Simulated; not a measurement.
# Ag2O2Ni, r2SCAN: a self-consistent calculation at fixed positions

Program: an electronic-structure code (development build), plane waves with its own PAW datasets. The cell is strained, with displaced atoms. It was generated, and needn't be a real material.

## Input

Lengths are in Å, energies in eV and positions fractional. Keys for the starting density, mixing and convergence are left out.

```yaml
crystal:
  lattice:
    - [2.958831, -0.006253, -0.019978]
    - [-1.484831, 2.573827, -0.012674]
    - [-1.536261, 0.787929, 8.10524]
  atoms:
    - { symbol: Ag, position: [0.178199, 0.692463, 0.625899] }
    - { symbol: Ag, position: [0.742779, 0.162575, 0.34792] }
    - { symbol: O, position: [0.395204, 0.603657, 0.117002] }
    - { symbol: O, position: [0.565091, 0.418169, 0.90217] }
    - { symbol: Ni, position: [0.977131, 0.931334, 0.981325] }
kpoints:
  mp_grid: { grid: [7, 7, 3], shift: [0.0, 0.0, 0.0] }
magnetization:
  spin_polarized: true
scf:
  occupations: { method: gaussian, width: 0.0972 }
hamiltonian:
  pseudopotentials: { kind: paw }
  xc: r2scan
basis:
  ecutwfc: 500
```

## Result

- Free energy: -22185.8327 eV per cell, -4437.1665 eV per atom (its zero depends on the PAW datasets)
- Energy extrapolated to zero smearing: -22185.8283 eV per cell
- Valence electrons: 68
- k-points at the start of the run: 74
- Spin: collinear
- Total spin moment of the cell: about 0.8 μB

Electrons near each atom are the smooth valence density's integral over a sphere (radii in Å: Ag 1.40, O 0.95, Ni 1.38). The spheres may overlap, only waves up to 11 Å⁻¹ are summed, and the values aren't ionic charges. The spin moments are the program's own, from other spheres that don't overlap.

| Atom | Electrons | Spin moment, μB |
|---|---|---|
| Ag 1 | 18.02 | -0.01 |
| Ag 2 | 18.01 | -0.01 |
| O 3 | 5.61 | 0.10 |
| O 4 | 5.95 | 0.00 |
| Ni 5 | 19.41 | 0.63 |

Long-wave Fourier components of the smooth valence density, as the integral over the cell of the density times exp(-iG·r), in electrons:

| h k l | d, Å | Re | Im |
|---|---|---|---|
| 0 0 1 | 8.101 | 3.18 | -0.44 |
| 0 0 2 | 4.051 | 11.8 | 2.36 |
| 0 0 3 | 2.700 | 27.8 | 9.95 |
| 0 1 0 | 2.561 | 6.55 | 6.54 |
| 1 -1 -1 | 2.556 | 18.0 | -7.80 |
| 1 0 0 | 2.540 | 9.83 | 2.06 |
| 1 0 -1 | 2.515 | -9.37 | -3.31 |
| 1 -1 0 | 2.512 | -5.35 | 1.46 |
| 0 1 1 | 2.506 | -7.29 | -2.54 |
| 0 1 -1 | 2.382 | 17.4 | 9.07 |
| 1 -1 -2 | 2.369 | 13.4 | -11.1 |
| 1 0 1 | 2.341 | 16.1 | 6.65 |
| 1 0 -2 | 2.284 | 32.0 | 1.06 |
| 1 -1 1 | 2.269 | 33.9 | -3.17 |

This state isn't known to be the ground state.
